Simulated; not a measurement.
# Pr2Ti2S2F5, r2SCAN +U: a self-consistent calculation at fixed positions

Program: an electronic-structure code (development build), plane waves with its own PAW datasets. The cell is a known structure type with other elements put in, at an estimated volume. It was generated, and needn't be a real material.

## Input

Lengths are in Å, energies in eV and positions fractional. Keys for the starting density, mixing and convergence are left out.

```yaml
crystal:
  lattice:
    - [0.0, 4.033858, 0.0]
    - [4.033858, 0.0, 0.0]
    - [2.016929, 2.016929, -12.002576]
  atoms:
    - { symbol: Pr, position: [0.33434, 0.33434, 0.33132] }
    - { symbol: Pr, position: [0.66566, 0.66566, 0.66868] }
    - { symbol: Ti, position: [0.07796, 0.07796, 0.84408] }
    - { symbol: Ti, position: [0.92204, 0.92204, 0.15592] }
    - { symbol: S, position: [0.20301, 0.20301, 0.59398] }
    - { symbol: S, position: [0.79699, 0.79699, 0.40602] }
    - { symbol: F, position: [0.5967, 0.0967, 0.8066] }
    - { symbol: F, position: [0.0967, 0.5967, 0.8066] }
    - { symbol: F, position: [0.4033, 0.9033, 0.1934] }
    - { symbol: F, position: [0.9033, 0.4033, 0.1934] }
    - { symbol: F, position: [0.0, 0.0, 0.0] }
kpoints:
  mp_grid: { grid: [5, 5, 2], shift: [0.0, 0.0, 0.0] }
magnetization:
  spin_polarized: false
scf:
  occupations: { method: fermi_dirac }
hamiltonian:
  pseudopotentials: { kind: paw }
  xc: r2scan
  hubbard:
    projectors: all-electron-ortho-atomic
    sites:
      - { species: Pr, l: f, u: 7.61, j: 0.73 }
      - { species: Ti, l: d, u: 3.78, j: 0.69 }
basis:
  ecutwfc: 500
```

## Result

- Free energy: -24770.0158 eV per cell, -2251.8196 eV per atom (its zero depends on the PAW datasets)
- Energy extrapolated to zero smearing: -24769.9208 eV per cell
- Valence electrons: 97
- k-points at the start of the run: 18
- Spin: not polarised

Electrons near each atom are the smooth valence density's integral over a sphere (radii in Å: Pr 1.40, Ti 1.40, S 1.32, F 0.96). The spheres may overlap, only waves up to 11 Å⁻¹ are summed, and the values aren't ionic charges.

| Atom | Electrons |
|---|---|
| Pr 1 | 10.28 |
| Pr 2 | 10.28 |
| Ti 3 | 11.35 |
| Ti 4 | 11.35 |
| S 5 | 5.39 |
| S 6 | 5.39 |
| F 7 | 6.80 |
| F 8 | 6.80 |
| F 9 | 6.80 |
| F 10 | 6.80 |
| F 11 | 6.84 |

Eigenvalues of the Hubbard occupation matrices (for one spin):

- Pr 1 4f: 0.01 0.01 0.01 0.01 0.02 0.05 0.99
- Pr 2 4f: 0.01 0.01 0.01 0.01 0.02 0.05 0.99
- Ti 3 3d: 0.06 0.06 0.08 0.14 0.94
- Ti 4 3d: 0.06 0.06 0.08 0.14 0.94

Long-wave Fourier components of the smooth valence density, as its integral over the cell times exp(-iG·r), in electrons:

| h k l | d, Å | Re | Im |
|---|---|---|---|
| 0 0 1 | 12.003 | 7.86 | 0.00 |
| 0 0 2 | 6.001 | -27.8 | 0.00 |
| 0 0 3 | 4.001 | -15.6 | 0.00 |
| 0 1 0 | 3.978 | 16.0 | 0.00 |
| 0 1 1 | 3.978 | 16.0 | 0.00 |
| 1 0 0 | 3.978 | 16.0 | 0.00 |
| 1 0 1 | 3.978 | 16.0 | 0.00 |
| 0 1 2 | 3.602 | 15.9 | 0.00 |
| 0 1 -1 | 3.602 | 15.9 | 0.00 |
| 1 0 2 | 3.602 | 15.9 | 0.00 |
| 1 0 -1 | 3.602 | 15.9 | 0.00 |
| 0 1 3 | 3.088 | -5.83 | 0.00 |
| 0 1 -2 | 3.088 | -5.84 | 0.00 |
| 1 0 3 | 3.088 | -5.83 | 0.00 |

This state isn't known to be the ground state.
